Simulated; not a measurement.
# Ho4Ru4In4, PBE: a self-consistent calculation at fixed positions

Program: an electronic-structure code (development build), plane waves with its own PAW datasets. The cell is a known structure type with other elements put in, then strained and with its atoms displaced. It was generated, and needn't be a real material.

## Input

Lengths are in Å, energies in eV and positions fractional. Keys for the starting density, mixing and convergence are left out.

```yaml
crystal:
  lattice:
    - [7.321828, 0.27949, -0.160064]
    - [0.175425, 4.607159, -0.01933]
    - [-0.171979, -0.03309, 7.779792]
  atoms:
    - { symbol: Ho, position: [0.018591, 0.266498, 0.194101] }
    - { symbol: Ho, position: [0.476314, 0.758581, 0.70128] }
    - { symbol: Ho, position: [0.517825, 0.260211, 0.29725] }
    - { symbol: Ho, position: [0.978119, 0.770901, 0.812255] }
    - { symbol: Ru, position: [0.802284, 0.253709, 0.592759] }
    - { symbol: Ru, position: [0.704391, 0.75547, 0.094443] }
    - { symbol: Ru, position: [0.288703, 0.270521, 0.920223] }
    - { symbol: Ru, position: [0.209022, 0.764938, 0.415139] }
    - { symbol: In, position: [0.193783, 0.242964, 0.5801] }
    - { symbol: In, position: [0.313999, 0.772836, 0.075999] }
    - { symbol: In, position: [0.67937, 0.263343, 0.924203] }
    - { symbol: In, position: [0.80567, 0.736298, 0.422431] }
kpoints:
  mp_grid: { grid: [3, 4, 3], shift: [0.5, 0.5, 0.0] }
magnetization:
  spin_polarized: false
scf:
  occupations: { method: fermi_dirac }
  lower_state_search: "off"
hamiltonian:
  pseudopotentials: { kind: paw }
  xc: pbe
basis:
  ecutwfc: 420
```

## Result

- Free energy: -91175.9509 eV per cell, -7597.9959 eV per atom (its zero depends on the PAW datasets)
- Energy extrapolated to zero smearing: -91174.5214 eV per cell
- Valence electrons: 200
- k-points at the start of the run: 18
- Spin: not polarised

Electrons near each atom are the smooth valence density's integral over a sphere (radii in Å: Ho 1.40, Ru 1.40, In 1.40). The spheres may overlap, only waves up to 11 Å⁻¹ are summed, and the values aren't ionic charges.

| Atom | Electrons |
|---|---|
| Ho 1 | 18.95 |
| Ho 2 | 18.96 |
| Ho 3 | 18.95 |
| Ho 4 | 18.95 |
| Ru 5 | 15.09 |
| Ru 6 | 15.15 |
| Ru 7 | 15.16 |
| Ru 8 | 15.11 |
| In 9 | 11.73 |
| In 10 | 11.76 |
| In 11 | 11.72 |
| In 12 | 11.72 |

Long-wave Fourier components of the smooth valence density, as its integral over the cell times exp(-iG·r), in electrons:

| h k l | d, Å | Re | Im |
|---|---|---|---|
| 0 0 1 | 7.774 | 2.90 | -0.72 |
| 1 0 0 | 7.301 | -0.74 | -0.96 |
| 1 0 -1 | 5.441 | -4.37 | -0.95 |
| 1 0 1 | 5.210 | -2.90 | 0.95 |
| 0 1 0 | 4.597 | 0.17 | -0.10 |
| 1 1 0 | 4.030 | 0.13 | -3.38 |
| 0 1 -1 | 3.967 | 16.9 | -3.63 |
| 0 1 1 | 3.947 | -18.2 | 2.72 |
| 0 0 2 | 3.887 | -7.41 | -1.01 |
| 1 -1 0 | 3.764 | 1.29 | -1.25 |
| 2 0 0 | 3.650 | -4.59 | 1.68 |
| 1 1 -1 | 3.622 | -10.1 | -0.01 |
| 1 1 1 | 3.536 | -11.0 | 6.86 |
| 1 0 -2 | 3.495 | -4.85 | -2.94 |

This state isn't known to be the ground state.
